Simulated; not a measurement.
# Ni2ZrS2, LC-ωPBE: a self-consistent calculation at fixed positions

Program: an electronic-structure code (development build), plane waves with its own PAW datasets. The cell is a known structure type with other elements put in, then strained and with its atoms displaced. It was generated, and needn't be a real material.

## Input

Lengths are in Å, energies in eV and positions fractional. Keys for the starting density, mixing and convergence are left out.

```yaml
crystal:
  lattice:
    - [1.783622, 3.081684, 0.039562]
    - [-1.841819, 3.115284, -0.014194]
    - [0.088997, 0.024249, 5.991731]
  atoms:
    - { symbol: Ni, position: [0.374251, 0.357553, 0.404951], spin: 2.0 }
    - { symbol: Ni, position: [0.67802, 0.717124, 0.603597], spin: 2.0 }
    - { symbol: Zr, position: [0.961934, 0.97392, 0.994573] }
    - { symbol: S, position: [0.295257, 0.324099, 0.747636] }
    - { symbol: S, position: [0.66012, 0.730815, 0.215563] }
kpoints:
  mp_grid: { grid: [6, 6, 3], shift: [0, 0, 0] }
magnetization:
  spin_polarized: true
scf:
  occupations: { method: fermi_dirac, width: 0.0747 }
hamiltonian:
  pseudopotentials: { kind: paw }
  xc: lc_wpbe
basis:
  ecutwfc: 420
```

## Result

- Free energy: -17671.1996 eV per cell, -3534.2399 eV per atom (its zero depends on the PAW datasets)
- Energy extrapolated to zero smearing: -17671.1996 eV per cell
- Valence electrons: 60
- k-points at the start of the run: 56
- Spin: collinear, with every site's spin moment under 0.01 μB

Electrons near each atom are the smooth valence density's integral over a sphere (radii in Å: Ni 1.38, Zr 1.40, S 1.32). The spheres may overlap, only waves up to 11 Å⁻¹ are summed, and the values aren't ionic charges.

| Atom | Electrons |
|---|---|
| Ni 1 | 18.30 |
| Ni 2 | 18.40 |
| Zr 3 | 10.32 |
| S 4 | 6.13 |
| S 5 | 6.00 |

Long-wave Fourier components of the smooth valence density, as its integral over the cell times exp(-iG·r), in electrons:

| h k l | d, Å | Re | Im |
|---|---|---|---|
| 0 0 1 | 5.990 | -16.4 | 1.21 |
| 0 1 0 | 3.154 | -7.10 | 4.13 |
| 1 0 0 | 3.103 | -12.2 | 3.81 |
| 1 1 0 | 3.098 | -11.2 | 7.93 |
| 0 0 2 | 2.995 | 9.59 | -1.25 |
| 0 1 -1 | 2.816 | 23.7 | -2.68 |
| 1 0 1 | 2.789 | 8.75 | 2.51 |
| 0 1 1 | 2.766 | 4.64 | 2.09 |
| 1 1 1 | 2.761 | 23.1 | -7.88 |
| 1 1 -1 | 2.742 | 4.49 | 2.56 |
| 1 0 -1 | 2.722 | 25.3 | -2.40 |
| 0 1 -2 | 2.196 | -18.5 | 4.38 |
| 1 0 2 | 2.188 | 18.1 | -1.28 |
| 1 1 2 | 2.163 | -15.2 | 11.6 |

This state isn't known to be the ground state.
